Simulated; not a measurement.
# N2Ag2O2C2, r2SCAN: a self-consistent calculation at fixed positions

Program: an electronic-structure code (development build), plane waves with its own PAW datasets. The cell is strained, with displaced atoms. It was generated, and needn't be a real material.

## Input

Lengths are in Å, energies in eV and positions fractional. Keys for the starting density, mixing and convergence are left out.

```yaml
crystal:
  lattice:
    - [5.412512, -0.058406, -0.032776]
    - [-0.068, 6.428438, -0.055242]
    - [-0.020457, -0.029615, 3.442366]
  atoms:
    - { symbol: "N", position: [0.781821, 0.248226, 0.217565] }
    - { symbol: "N", position: [0.211301, 0.751592, 0.788777] }
    - { symbol: Ag, position: [0.998047, 0.998772, 0.001626] }
    - { symbol: Ag, position: [0.997852, 0.508675, 0.991703] }
    - { symbol: O, position: [0.376235, 0.262451, 0.432185] }
    - { symbol: O, position: [0.621481, 0.747893, 0.549746] }
    - { symbol: C, position: [0.582956, 0.258308, 0.323035] }
    - { symbol: C, position: [0.429925, 0.758824, 0.682059] }
kpoints:
  mp_grid: { grid: [4, 3, 5], shift: [0.0, 0.5, 0.0] }
magnetization:
  spin_polarized: false
scf:
  occupations: { method: methfessel_paxton, width: 0.0931 }
  lower_state_search: "off"
hamiltonian:
  pseudopotentials: { kind: paw }
  xc: r2scan
basis:
  ecutwfc: 500
```

## Result

- Free energy: -17614.6665 eV per cell, -2201.8333 eV per atom (its zero depends on the PAW datasets)
- Energy extrapolated to zero smearing: -17614.6665 eV per cell
- Valence electrons: 68
- k-points at the start of the run: 31
- Spin: not polarised

Electrons near each atom are the smooth valence density's integral over a sphere (radii in Å: N 1.02, Ag 1.40, O 0.95, C 1.06). The spheres may overlap, only waves up to 11 Å⁻¹ are summed, and the values aren't ionic charges.

| Atom | Electrons |
|---|---|
| N 1 | 5.55 |
| N 2 | 5.35 |
| Ag 3 | 18.03 |
| Ag 4 | 18.04 |
| O 5 | 6.02 |
| O 6 | 6.09 |
| C 7 | 5.84 |
| C 8 | 5.68 |

Long-wave Fourier components of the smooth valence density, as its integral over the cell times exp(-iG·r), in electrons:

| h k l | d, Å | Re | Im |
|---|---|---|---|
| 0 1 0 | 6.427 | -0.39 | 1.05 |
| 1 0 0 | 5.411 | 21.5 | 0.59 |
| 1 -1 0 | 4.184 | -3.11 | -0.90 |
| 1 1 0 | 4.096 | 3.80 | 1.08 |
| 0 0 1 | 3.442 | 18.3 | 0.03 |
| 0 2 0 | 3.213 | 5.50 | -0.17 |
| 0 1 -1 | 3.056 | 14.3 | 1.28 |
| 0 1 1 | 3.012 | -13.3 | 0.33 |
| 1 0 -1 | 2.920 | 26.5 | -0.85 |
| 1 0 1 | 2.888 | 38.0 | 0.92 |
| 1 -2 0 | 2.789 | 31.3 | 1.98 |
| 1 2 0 | 2.737 | 32.1 | -1.72 |
| 2 0 0 | 2.706 | 19.8 | 0.23 |
| 1 1 -1 | 2.662 | 1.83 | 1.61 |

This state isn't known to be the ground state.
